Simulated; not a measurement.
# Y2Ni4, PBE: a self-consistent calculation at fixed positions

Program: an electronic-structure code (development build), plane waves with its own PAW datasets. The cell is strained, with displaced atoms. It was generated, and needn't be a real material.

## Input

Lengths are in Å, energies in eV and positions fractional. Keys for the starting density, mixing and convergence are left out.

```yaml
crystal:
  lattice:
    - [-0.005468, 3.56897, 3.551897]
    - [3.542771, 0.024293, 3.522135]
    - [3.57111, 3.567548, -0.004046]
  atoms:
    - { symbol: "Y", position: [0.005272, 0.02291, 0.942187] }
    - { symbol: "Y", position: [0.274859, 0.230525, 0.238698] }
    - { symbol: Ni, position: [0.611107, 0.662513, 0.588237] }
    - { symbol: Ni, position: [0.112212, 0.621944, 0.648248] }
    - { symbol: Ni, position: [0.67564, 0.544867, 0.136276] }
    - { symbol: Ni, position: [0.608931, 0.18429, 0.594187] }
kpoints:
  mp_grid: { grid: [5, 5, 5], shift: [0.5, 0.0, 0.5] }
magnetization:
  spin_polarized: false
scf:
  occupations: { method: fermi_dirac }
  lower_state_search: "off"
hamiltonian:
  pseudopotentials: { kind: paw }
  xc: pbe
basis:
  ecutwfc: 420
```

## Result

- Free energy: -31057.5578 eV per cell, -5176.2596 eV per atom (its zero depends on the PAW datasets)
- Energy extrapolated to zero smearing: -31057.4977 eV per cell
- Valence electrons: 94
- k-points at the start of the run: 63
- Spin: not polarised

Electrons near each atom are the smooth valence density's integral over a sphere (radii in Å: Y 1.40, Ni 1.38). The spheres may overlap, only waves up to 11 Å⁻¹ are summed, and the values aren't ionic charges.

| Atom | Electrons |
|---|---|
| Y 1 | 9.14 |
| Y 2 | 9.16 |
| Ni 3 | 17.86 |
| Ni 4 | 17.87 |
| Ni 5 | 18.05 |
| Ni 6 | 18.08 |

Long-wave Fourier components of the smooth valence density, as its integral over the cell times exp(-iG·r), in electrons:

| h k l | d, Å | Re | Im |
|---|---|---|---|
| 1 0 0 | 4.115 | -12.9 | 16.1 |
| 0 0 1 | 4.113 | -17.8 | 12.9 |
| 1 1 1 | 4.107 | -16.0 | -12.2 |
| 0 1 0 | 4.069 | -19.8 | 5.90 |
| 0 1 1 | 3.559 | -5.56 | -1.33 |
| 1 0 1 | 3.556 | 15.1 | 2.83 |
| 1 1 0 | 3.539 | 2.90 | -1.10 |
| 1 1 2 | 2.524 | 8.01 | -2.69 |
| 1 0 -1 | 2.522 | 8.42 | -5.20 |
| 2 1 1 | 2.518 | 8.18 | -4.58 |
| 1 -1 0 | 2.508 | 4.89 | -12.2 |
| 0 1 -1 | 2.499 | 10.1 | -5.43 |
| 1 2 1 | 2.498 | 7.28 | 14.9 |
| 0 1 2 | 2.153 | 14.2 | 22.0 |

This state isn't known to be the ground state.
